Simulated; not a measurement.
# Rh4Se8, a composed functional: a self-consistent calculation at fixed positions

Program: an electronic-structure code (development build), plane waves with its own PAW datasets. The cell is a crystal's, with a point defect. It was generated, and needn't be a real material.

## Input

Lengths are in Å, energies in eV and positions fractional. Keys for the starting density, mixing and convergence are left out.

```yaml
crystal:
  lattice:
    - [6.179871, -0.033042, -0.059141]
    - [-0.033042, 6.27466, 0.16501]
    - [-0.059141, 0.16501, 6.130134]
  atoms:
    - { symbol: Rh, position: [0.993613, 0.99718, 0.00629] }
    - { symbol: Se, position: [0.493584, 0.019362, 0.498563] }
    - { symbol: Rh, position: [0.506191, 0.492517, 0.021674] }
    - { symbol: Rh, position: [0.001097, 0.522121, 0.492475] }
    - { symbol: Se, position: [0.36508, 0.36735, 0.394351] }
    - { symbol: Se, position: [0.11997, 0.626352, 0.883403] }
    - { symbol: Se, position: [0.868397, 0.100615, 0.648018] }
    - { symbol: Se, position: [0.625012, 0.878013, 0.132056] }
    - { symbol: Se, position: [0.6375, 0.603132, 0.632719] }
    - { symbol: Se, position: [0.902283, 0.345614, 0.127984] }
    - { symbol: Rh, position: [0.118198, 0.856838, 0.398791] }
    - { symbol: Se, position: [0.396586, 0.109826, 0.893614] }
kpoints:
  mp_grid: { grid: [3, 3, 3], shift: [0.5, 0.5, 0.0] }
magnetization:
  spin_polarized: false
scf:
  occupations: { method: fermi_dirac }
  lower_state_search: "off"
hamiltonian:
  pseudopotentials: { kind: paw }
  xc: { exchange: r2scan, correlation: pbe }
basis:
  ecutwfc: 500
```

## Result

- Free energy: -69479.0517 eV per cell, -5789.9210 eV per atom (its zero depends on the PAW datasets)
- Energy extrapolated to zero smearing: -69478.9208 eV per cell
- Valence electrons: 196
- k-points at the start of the run: 14
- Spin: not polarised

Electrons near each atom are the smooth valence density's integral over a sphere (radii in Å: Rh 1.40, Se 1.40). The spheres may overlap, only waves up to 11 Å⁻¹ are summed, and the values aren't ionic charges.

| Atom | Electrons |
|---|---|
| Rh 1 | 16.36 |
| Se 2 | 15.08 |
| Rh 3 | 16.12 |
| Rh 4 | 16.38 |
| Se 5 | 15.08 |
| Se 6 | 14.95 |
| Se 7 | 15.07 |
| Se 8 | 15.01 |
| Se 9 | 14.97 |
| Se 10 | 15.02 |
| Rh 11 | 16.24 |
| Se 12 | 15.00 |

Long-wave Fourier components of the smooth valence density, as its integral over the cell times exp(-iG·r), in electrons:

| h k l | d, Å | Re | Im |
|---|---|---|---|
| 0 1 0 | 6.268 | 2.36 | 0.52 |
| 1 0 0 | 6.179 | 3.49 | 0.99 |
| 0 0 1 | 6.123 | 0.50 | -1.51 |
| 0 1 1 | 4.501 | 2.24 | -1.84 |
| 1 -1 0 | 4.422 | -1.38 | -3.47 |
| 1 0 -1 | 4.391 | 2.31 | 2.86 |
| 1 1 0 | 4.379 | 0.09 | 9.19 |
| 1 0 1 | 4.309 | -4.42 | 2.91 |
| 0 1 -1 | 4.268 | 5.12 | -4.66 |
| 1 -1 -1 | 3.675 | 7.44 | 8.62 |
| 1 1 1 | 3.602 | 13.2 | -1.70 |
| 1 1 -1 | 3.522 | 15.4 | -8.26 |
| 1 -1 1 | 3.501 | 15.7 | 8.26 |
| 0 2 0 | 3.134 | 44.6 | -4.23 |

This state isn't known to be the ground state.
